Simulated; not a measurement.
# NiV2Se4, a composed functional: a self-consistent calculation at fixed positions

Program: an electronic-structure code (development build), plane waves with its own PAW datasets. The cell is disordered. It was generated, and needn't be a real material.

## Input

Lengths are in Å, energies in eV and positions fractional. Keys for the starting density, mixing and convergence are left out.

```yaml
crystal:
  lattice:
    - [5.676389, -0.631221, 0.058753]
    - [-0.804807, 4.851883, -0.20122]
    - [1.227937, 0.643584, 5.051629]
  atoms:
    - { symbol: Ni, position: [0.598881, 0.919226, 0.087877] }
    - { symbol: V, position: [0.093494, 0.015762, 0.157261] }
    - { symbol: V, position: [0.358624, 0.007538, 0.595295] }
    - { symbol: Se, position: [0.155529, 0.521603, 0.379211] }
    - { symbol: Se, position: [0.928072, 0.400341, 0.87413] }
    - { symbol: Se, position: [0.444483, 0.522096, 0.805271] }
    - { symbol: Se, position: [0.707573, 0.510995, 0.330771] }
kpoints:
  mp_grid: { grid: [4, 4, 4], shift: [0.5, 0.0, 0.0] }
magnetization:
  spin_polarized: false
scf:
  occupations: { method: fermi_dirac }
  lower_state_search: "off"
hamiltonian:
  pseudopotentials: { kind: paw }
  xc:
    exchange: { pbe: { weight: 1.0, kappa: 0.99, mu: 0.1453 } }
    correlation: pbesol
basis:
  ecutwfc: 420
```

## Result

- Free energy: -33347.3155 eV per cell, -4763.9022 eV per atom (its zero depends on the PAW datasets)
- Energy extrapolated to zero smearing: -33347.1401 eV per cell
- Valence electrons: 108
- k-points at the start of the run: 32
- Spin: not polarised

Electrons near each atom are the smooth valence density's integral over a sphere (radii in Å: Ni 1.38, V 1.40, Se 1.40). The spheres may overlap, only waves up to 11 Å⁻¹ are summed, and the values aren't ionic charges.

| Atom | Electrons |
|---|---|
| Ni 1 | 17.35 |
| V 2 | 11.75 |
| V 3 | 11.75 |
| Se 4 | 15.02 |
| Se 5 | 14.97 |
| Se 6 | 14.99 |
| Se 7 | 15.02 |

Long-wave Fourier components of the smooth valence density, as its integral over the cell times exp(-iG·r), in electrons:

| h k l | d, Å | Re | Im |
|---|---|---|---|
| 1 0 0 | 5.321 | -7.51 | -1.96 |
| 0 0 1 | 5.066 | 8.53 | -10.2 |
| 0 1 0 | 4.707 | -15.8 | 2.92 |
| 1 0 1 | 4.238 | 7.68 | 6.13 |
| 1 -1 0 | 4.177 | -9.30 | 6.81 |
| 0 1 1 | 3.660 | 20.5 | -8.86 |
| 1 -1 1 | 3.388 | -0.12 | 14.1 |
| 1 0 -1 | 3.281 | -8.10 | 21.4 |
| 0 1 -1 | 3.269 | 3.37 | 8.36 |
| 1 1 0 | 3.107 | -9.93 | -18.6 |
| 1 -1 -1 | 3.080 | 5.03 | 18.8 |
| 1 1 1 | 2.955 | 0.95 | 2.14 |
| 2 -1 0 | 2.671 | -6.26 | -6.63 |
| 2 0 0 | 2.660 | 6.89 | -11.7 |

This state isn't known to be the ground state.
